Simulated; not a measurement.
# O8H2K4, PBE: a self-consistent calculation at fixed positions

Program: an electronic-structure code (development build), plane waves with its own PAW datasets. The cell is a known structure type with other elements put in, at an estimated volume. It was generated, and needn't be a real material.

## Input

Lengths are in Å, energies in eV and positions fractional. Keys for the starting density, mixing and convergence are left out.

```yaml
crystal:
  lattice:
    - [0.0, 5.868688, 0.0]
    - [5.955205, -2.934344, 0.0]
    - [3.181242, 0.0, -6.534095]
  atoms:
    - { symbol: O, position: [0.336, 0.672, 0.623] }
    - { symbol: O, position: [0.664, 0.328, 0.377] }
    - { symbol: H, position: [0.1755, 0.351, 0.7725] }
    - { symbol: H, position: [0.8245, 0.649, 0.2275] }
    - { symbol: O, position: [0.084, 0.168, 0.649] }
    - { symbol: O, position: [0.916, 0.832, 0.351] }
    - { symbol: O, position: [0.38, 0.282, 0.926] }
    - { symbol: O, position: [0.098, 0.718, 0.074] }
    - { symbol: O, position: [0.62, 0.718, 0.074] }
    - { symbol: O, position: [0.902, 0.282, 0.926] }
    - { symbol: K, position: [0.846, 0.692, 0.741] }
    - { symbol: K, position: [0.154, 0.308, 0.259] }
    - { symbol: K, position: [0.51, 0.02, 0.765] }
    - { symbol: K, position: [0.49, 0.98, 0.235] }
kpoints:
  mp_grid: { grid: [4, 4, 3], shift: [0.0, 0.5, 0.5] }
magnetization:
  spin_polarized: false
scf:
  occupations: { method: fermi_dirac }
  lower_state_search: "off"
hamiltonian:
  pseudopotentials: { kind: paw }
  xc: pbe
basis:
  ecutwfc: 420
```

## Result

- Free energy: -10697.1264 eV per cell, -764.0805 eV per atom (its zero depends on the PAW datasets)
- Energy extrapolated to zero smearing: -10696.5554 eV per cell
- Valence electrons: 86
- k-points at the start of the run: 16
- Spin: not polarised

Electrons near each atom are the smooth valence density's integral over a sphere (radii in Å: O 0.95, H 0.66, K 1.40). The spheres may overlap, only waves up to 11 Å⁻¹ are summed, and the values aren't ionic charges.

| Atom | Electrons |
|---|---|
| O 1 | 5.25 |
| O 2 | 5.25 |
| H 3 | 0.39 |
| H 4 | 0.39 |
| O 5 | 5.26 |
| O 6 | 5.26 |
| O 7 | 5.24 |
| O 8 | 5.24 |
| O 9 | 5.24 |
| O 10 | 5.24 |
| K 11 | 7.88 |
| K 12 | 7.88 |
| K 13 | 7.88 |
| K 14 | 7.88 |

Long-wave Fourier components of the smooth valence density, as its integral over the cell times exp(-iG·r), in electrons:

| h k l | d, Å | Re | Im |
|---|---|---|---|
| 0 0 1 | 6.534 | 6.25 | 0.00 |
| 0 1 1 | 5.482 | -1.70 | 0.00 |
| 0 1 0 | 5.354 | 4.04 | 0.00 |
| 1 0 0 | 5.146 | -0.63 | 0.00 |
| 1 -1 0 | 5.146 | -0.63 | 0.00 |
| 1 0 1 | 4.533 | -1.79 | 0.00 |
| 1 -1 -1 | 4.533 | -1.79 | 0.00 |
| 1 0 -1 | 3.684 | -2.82 | 0.00 |
| 1 -1 1 | 3.684 | -2.82 | 0.00 |
| 0 1 2 | 3.569 | 6.86 | 0.00 |
| 0 1 -1 | 3.464 | -2.44 | 0.00 |
| 1 1 1 | 3.272 | -4.84 | 0.00 |
| 1 -2 -1 | 3.272 | -4.84 | 0.00 |
| 0 0 2 | 3.267 | -14.0 | 0.00 |

This state isn't known to be the ground state.
